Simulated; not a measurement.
# Pt3In, PBE: a self-consistent calculation at fixed positions

Program: an electronic-structure code (development build), plane waves with its own PAW datasets. The cell is a known structure type with other elements put in, then strained and with its atoms displaced. It was generated, and needn't be a real material.

## Input

Lengths are in Å, energies in eV and positions fractional. Keys for the starting density, mixing and convergence are left out.

```yaml
crystal:
  lattice:
    - [4.015528, 0.025966, -0.103442]
    - [0.025966, 4.072451, 0.025884]
    - [-0.103442, 0.025884, 4.308378]
  atoms:
    - { symbol: Pt, position: [0.003943, 0.515703, 0.522956] }
    - { symbol: Pt, position: [0.506241, 0.000224, 0.505784] }
    - { symbol: Pt, position: [0.505649, 0.510946, 0.986367] }
    - { symbol: In, position: [0.997358, 0.98669, 0.007346] }
kpoints:
  mp_grid: { grid: [5, 5, 4], shift: [0.0, 0.0, 0.5] }
magnetization:
  spin_polarized: false
scf:
  occupations: { method: fermi_dirac, width: 0.0163 }
  lower_state_search: "off"
hamiltonian:
  pseudopotentials: { kind: paw }
  xc: pbe
basis:
  ecutwfc: 420
```

## Result

- Free energy: -43167.9641 eV per cell, -10791.9910 eV per atom (its zero depends on the PAW datasets)
- Energy extrapolated to zero smearing: -43167.9614 eV per cell
- Valence electrons: 67
- k-points at the start of the run: 50
- Spin: not polarised

Electrons near each atom are the smooth valence density's integral over a sphere (radii in Å: Pt 1.40, In 1.40). The spheres may overlap, only waves up to 11 Å⁻¹ are summed, and the values aren't ionic charges.

| Atom | Electrons |
|---|---|
| Pt 1 | 16.90 |
| Pt 2 | 16.88 |
| Pt 3 | 16.89 |
| In 4 | 11.52 |

Long-wave Fourier components of the smooth valence density, as its integral over the cell times exp(-iG·r), in electrons:

| h k l | d, Å | Re | Im |
|---|---|---|---|
| 0 0 1 | 4.304 | -4.19 | 3.25 |
| 0 1 0 | 4.072 | -4.09 | 3.04 |
| 1 0 0 | 4.012 | -4.11 | 0.83 |
| 1 0 -1 | 3.010 | -3.19 | 0.46 |
| 0 1 1 | 2.977 | -3.61 | -2.08 |
| 0 1 -1 | 2.939 | -3.20 | 2.72 |
| 1 1 0 | 2.877 | -3.18 | 1.35 |
| 1 0 1 | 2.864 | -3.04 | 0.24 |
| 1 -1 0 | 2.839 | -3.11 | -0.51 |
| 1 1 -1 | 2.422 | 31.4 | -0.58 |
| 1 -1 -1 | 2.420 | 31.4 | 1.26 |
| 1 1 1 | 2.363 | 30.3 | -2.66 |
| 1 -1 1 | 2.323 | 29.8 | -0.86 |
| 0 0 2 | 2.152 | 26.4 | -1.82 |

This state isn't known to be the ground state.
